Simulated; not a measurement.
# PSm, r2SCAN: a self-consistent calculation at fixed positions

Program: an electronic-structure code (development build), plane waves with its own PAW datasets. The cell is a known structure type with other elements put in, at an estimated volume. It was generated, and needn't be a real material.

## Input

Lengths are in Å, energies in eV and positions fractional. Keys for the starting density, mixing and convergence are left out.

```yaml
crystal:
  lattice:
    - [0.0, 2.900075, 2.900075]
    - [2.900075, 0.0, 2.900075]
    - [2.900075, 2.900075, 0.0]
  atoms:
    - { symbol: P, position: [0.0, 0.0, 0.0] }
    - { symbol: Sm, position: [0.5, 0.5, 0.5] }
kpoints:
  mp_grid: { grid: [5, 5, 5], shift: [0.0, 0.0, 0.0] }
magnetization:
  spin_polarized: false
scf:
  occupations: { method: fermi_dirac }
  lower_state_search: "off"
hamiltonian:
  pseudopotentials: { kind: paw }
  xc: r2scan
basis:
  ecutwfc: 500
```

## Result

- Free energy: -9015.1875 eV per cell, -4507.5938 eV per atom (its zero depends on the PAW datasets)
- Energy extrapolated to zero smearing: -9015.0121 eV per cell
- Valence electrons: 21
- k-points at the start of the run: 10
- Spin: not polarised

Electrons near each atom are the smooth valence density's integral over a sphere (radii in Å: P 1.39, Sm 1.40). The spheres may overlap, only waves up to 11 Å⁻¹ are summed, and the values aren't ionic charges.

| Atom | Electrons |
|---|---|
| P 1 | 4.60 |
| Sm 2 | 13.65 |

Long-wave Fourier components of the smooth valence density, as its integral over the cell times exp(-iG·r), in electrons:

| h k l | d, Å | Re | Im |
|---|---|---|---|
| 0 0 1 | 3.349 | -7.22 | 0.00 |
| 0 1 0 | 3.349 | -7.22 | 0.00 |
| 1 0 0 | 3.349 | -7.22 | 0.00 |
| 1 1 1 | 3.349 | -7.22 | 0.00 |
| 0 1 1 | 2.900 | 10.0 | 0.00 |
| 1 0 1 | 2.900 | 10.0 | 0.00 |
| 1 1 0 | 2.900 | 10.0 | 0.00 |
| 0 1 -1 | 2.051 | 5.65 | 0.00 |
| 1 0 -1 | 2.051 | 5.65 | 0.00 |
| 1 1 2 | 2.051 | 5.65 | 0.00 |
| 1 2 1 | 2.051 | 5.65 | 0.00 |
| 1 -1 0 | 2.051 | 5.65 | 0.00 |
| 2 1 1 | 2.051 | 5.65 | 0.00 |
| 0 1 2 | 1.749 | -3.96 | 0.00 |

A later search on this cell and these settings reached a state 175 meV per atom lower, so the state above isn't the ground state.
